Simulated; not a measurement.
# YSn6Be6, a composed functional: a self-consistent calculation at fixed positions

Program: an electronic-structure code (development build), plane waves with its own PAW datasets. The cell is a known structure type with other elements put in, at an estimated volume, with no exact symmetry. It was generated, and needn't be a real material.

## Input

Lengths are in Å, energies in eV and positions fractional. Keys for the starting density, mixing and convergence are left out.

```yaml
crystal:
  lattice:
    - [2.63063618, 4.66794541, -0.02995522]
    - [-2.64558933, 4.67657806, 0.00471616]
    - [-0.05657099, -0.02377549, 8.69248309]
  atoms:
    - { symbol: "Y", position: [0.058856, 0.935456, 0.010671] }
    - { symbol: Sn, position: [0.33777, 0.242461, 0.476131] }
    - { symbol: Sn, position: [0.599427, 0.640654, 0.49365] }
    - { symbol: Sn, position: [0.30695, 0.3393, 0.021516] }
    - { symbol: Sn, position: [0.684061, 0.606861, 0.98935] }
    - { symbol: Sn, position: [0.027496, 0.030319, 0.672651] }
    - { symbol: Sn, position: [0.953052, 0.016222, 0.389937] }
    - { symbol: Be, position: [0.478747, 0.61562, 0.799229] }
    - { symbol: Be, position: [0.49317, 0.951939, 0.759438] }
    - { symbol: Be, position: [0.038968, 0.520378, 0.760166] }
    - { symbol: Be, position: [0.001207, 0.564574, 0.279608] }
    - { symbol: Be, position: [0.526867, 0.96762, 0.260812] }
    - { symbol: Be, position: [0.555665, 0.480447, 0.260285] }
kpoints:
  mp_grid: { grid: [4, 4, 2], shift: [0.0, 0.0, 0.0] }
magnetization:
  spin_polarized: false
scf:
  occupations: { method: fermi_dirac, width: 0.0477 }
  lower_state_search: "off"
hamiltonian:
  pseudopotentials: { kind: paw }
  xc: { exchange: pbe, correlation: lyp }
basis:
  ecutwfc: 420
```

## Result

- Free energy: -40513.0467 eV per cell, -3116.3882 eV per atom (its zero depends on the PAW datasets)
- Energy extrapolated to zero smearing: -40513.0271 eV per cell
- Valence electrons: 107
- k-points at the start of the run: 20
- Spin: not polarised

Electrons near each atom are the smooth valence density's integral over a sphere (radii in Å: Y 1.40, Sn 1.40, Be 1.31). The spheres may overlap, only waves up to 11 Å⁻¹ are summed, and the values aren't ionic charges.

| Atom | Electrons |
|---|---|
| Y 1 | 9.12 |
| Sn 2 | 12.60 |
| Sn 3 | 12.54 |
| Sn 4 | 12.54 |
| Sn 5 | 12.74 |
| Sn 6 | 12.60 |
| Sn 7 | 12.59 |
| Be 8 | 2.54 |
| Be 9 | 1.99 |
| Be 10 | 1.63 |
| Be 11 | 1.86 |
| Be 12 | 1.94 |
| Be 13 | 1.93 |

Long-wave Fourier components of the smooth valence density, as its integral over the cell times exp(-iG·r), in electrons:

| h k l | d, Å | Re | Im |
|---|---|---|---|
| 0 0 1 | 8.692 | -5.92 | -0.85 |
| 1 1 0 | 4.672 | 8.00 | -9.50 |
| 0 1 0 | 4.601 | 5.77 | -2.98 |
| 1 0 0 | 4.588 | 3.17 | -4.56 |
| 0 0 2 | 4.346 | 38.0 | 4.95 |
| 1 1 -1 | 4.125 | -12.5 | 0.16 |
| 1 1 1 | 4.106 | 2.09 | 7.07 |
| 1 0 -1 | 4.081 | -1.35 | -5.13 |
| 0 1 1 | 4.081 | -15.6 | 7.20 |
| 0 1 -1 | 4.052 | -11.1 | 2.12 |
| 1 0 1 | 4.034 | 1.15 | 1.73 |
| 1 1 -2 | 3.191 | -8.41 | -3.49 |
| 1 0 -2 | 3.177 | -8.99 | -1.32 |
| 1 1 2 | 3.174 | -11.4 | -3.89 |

This state isn't known to be the ground state.
